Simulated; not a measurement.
# S8Tl4Au2P2, r2SCAN: a self-consistent calculation at fixed positions

Program: an electronic-structure code (development build), plane waves with its own PAW datasets. The cell is strained, with displaced atoms. It was generated, and needn't be a real material.

## Input

Lengths are in Å, energies in eV and positions fractional. Keys for the starting density, mixing and convergence are left out.

```yaml
crystal:
  lattice:
    - [6.528365, -0.021891, 0.001751]
    - [-0.022602, 6.76187, 0.014931]
    - [-0.619785, 0.022623, 9.284498]
  atoms:
    - { symbol: S, position: [0.870756, 0.481557, 0.21858] }
    - { symbol: S, position: [0.127684, 0.983301, 0.763835] }
    - { symbol: S, position: [0.125944, 0.51489, 0.758673] }
    - { symbol: S, position: [0.892044, 0.990434, 0.246432] }
    - { symbol: Tl, position: [0.424963, 0.244035, 0.13358] }
    - { symbol: Tl, position: [0.570736, 0.767991, 0.859969] }
    - { symbol: S, position: [0.293739, 0.241638, 0.514036] }
    - { symbol: S, position: [0.70067, 0.757268, 0.48514] }
    - { symbol: Au, position: [0.989416, 0.509069, 0.005252] }
    - { symbol: Au, position: [0.988011, 0.003936, 0.995445] }
    - { symbol: P, position: [0.274123, 0.248029, 0.716368] }
    - { symbol: P, position: [0.713176, 0.74994, 0.267944] }
    - { symbol: Tl, position: [0.802256, 0.259586, 0.542377] }
    - { symbol: Tl, position: [0.221572, 0.753353, 0.459258] }
    - { symbol: S, position: [0.552983, 0.249639, 0.846757] }
    - { symbol: S, position: [0.430903, 0.7581, 0.159074] }
kpoints:
  mp_grid: { grid: [3, 3, 2], shift: [0.0, 0.0, 0.0] }
magnetization:
  spin_polarized: false
scf:
  occupations: { method: fermi_dirac }
  lower_state_search: "off"
hamiltonian:
  pseudopotentials: { kind: paw }
  xc: r2scan
basis:
  ecutwfc: 500
```

## Result

- Free energy: -80932.4792 eV per cell, -5058.2800 eV per atom (its zero depends on the PAW datasets)
- Energy extrapolated to zero smearing: -80932.4791 eV per cell
- Valence electrons: 148
- k-points at the start of the run: 10
- Spin: not polarised

Electrons near each atom are the smooth valence density's integral over a sphere (radii in Å: S 1.32, Tl 1.40, Au 1.40, P 1.39). The spheres may overlap, only waves up to 11 Å⁻¹ are summed, and the values aren't ionic charges.

| Atom | Electrons |
|---|---|
| S 1 | 5.56 |
| S 2 | 5.46 |
| S 3 | 5.40 |
| S 4 | 5.50 |
| Tl 5 | 11.15 |
| Tl 6 | 11.14 |
| S 7 | 5.59 |
| S 8 | 5.43 |
| Au 9 | 17.93 |
| Au 10 | 17.80 |
| P 11 | 5.64 |
| P 12 | 5.54 |
| Tl 13 | 11.14 |
| Tl 14 | 11.15 |
| S 15 | 5.37 |
| S 16 | 5.42 |

Long-wave Fourier components of the smooth valence density, as the integral over the cell of the density times exp(-iG·r), in electrons:

| h k l | d, Å | Re | Im |
|---|---|---|---|
| 0 0 1 | 9.285 | 24.0 | 0.24 |
| 0 1 0 | 6.762 | 2.08 | 1.24 |
| 1 0 0 | 6.514 | 20.2 | 0.77 |
| 1 0 -1 | 5.507 | 8.89 | 2.89 |
| 0 1 1 | 5.477 | 4.66 | 1.34 |
| 0 1 -1 | 5.454 | -3.78 | -0.87 |
| 1 0 1 | 5.174 | 19.3 | 2.75 |
| 1 -1 0 | 4.706 | -1.28 | -0.18 |
| 1 1 0 | 4.676 | -1.54 | -1.59 |
| 0 0 2 | 4.642 | 27.3 | -1.46 |
| 1 -1 -1 | 4.287 | 17.5 | -1.82 |
| 1 1 -1 | 4.253 | -18.0 | 2.43 |
| 1 -1 1 | 4.114 | 4.73 | -1.89 |
| 1 1 1 | 4.104 | -8.06 | 2.75 |

This state isn't known to be the ground state.
